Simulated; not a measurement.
# Rh3YbB, PBE: a self-consistent calculation at fixed positions

Program: an electronic-structure code (development build), plane waves with its own PAW datasets. The cell is a known structure type with other elements put in, then strained and with its atoms displaced. It was generated, and needn't be a real material.

## Input

Lengths are in Å, energies in eV and positions fractional. Keys for the starting density, mixing and convergence are left out.

```yaml
crystal:
  lattice:
    - [3.976657, 0.000999, -0.00116]
    - [0.000999, 3.973164, -4.0e-06]
    - [-0.00116, -4.0e-06, 3.971535]
  atoms:
    - { symbol: Rh, position: [0.980652, 0.47124, 0.470084] }
    - { symbol: Rh, position: [0.517813, 0.043572, 0.420288] }
    - { symbol: Rh, position: [0.489931, 0.483325, 0.009809] }
    - { symbol: Yb, position: [0.00237, 0.012615, 0.02552] }
    - { symbol: B, position: [0.519628, 0.519412, 0.448883] }
kpoints:
  mp_grid: { grid: [5, 5, 5], shift: [0.5, 0.5, 0.5] }
magnetization:
  spin_polarized: false
scf:
  occupations: { method: fermi_dirac }
  lower_state_search: "off"
hamiltonian:
  pseudopotentials: { kind: paw }
  xc: pbe
basis:
  ecutwfc: 420
```

## Result

- Free energy: -33158.6967 eV per cell, -6631.7393 eV per atom (its zero depends on the PAW datasets)
- Energy extrapolated to zero smearing: -33158.5524 eV per cell
- Valence electrons: 78
- k-points at the start of the run: 63
- Spin: not polarised

Electrons near each atom are the smooth valence density's integral over a sphere (radii in Å: Rh 1.40, Yb 1.40, B 1.15). The spheres may overlap, only waves up to 11 Å⁻¹ are summed, and the values aren't ionic charges.

| Atom | Electrons |
|---|---|
| Rh 1 | 16.98 |
| Rh 2 | 17.11 |
| Rh 3 | 17.07 |
| Yb 4 | 22.61 |
| B 5 | 4.52 |

Long-wave Fourier components of the smooth valence density, as the integral over the cell of the density times exp(-iG·r), in electrons:

| h k l | d, Å | Re | Im |
|---|---|---|---|
| 1 0 0 | 3.977 | 4.11 | 2.18 |
| 0 1 0 | 3.973 | 3.84 | -8.47 |
| 0 0 1 | 3.971 | 5.75 | -13.1 |
| 1 1 0 | 2.811 | 7.83 | 0.68 |
| 1 0 -1 | 2.811 | 4.84 | -4.75 |
| 1 -1 0 | 2.810 | 6.99 | -0.49 |
| 1 0 1 | 2.809 | 6.36 | -1.76 |
| 0 1 -1 | 2.809 | 9.76 | 6.03 |
| 0 1 1 | 2.809 | 5.99 | -2.50 |
| 1 1 -1 | 2.295 | 33.7 | -2.11 |
| 1 -1 -1 | 2.294 | 35.9 | -1.13 |
| 1 1 1 | 2.294 | 35.4 | 2.10 |
| 1 -1 1 | 2.293 | 35.0 | 3.64 |
| 2 0 0 | 1.988 | 31.6 | 0.48 |

This state isn't known to be the ground state.
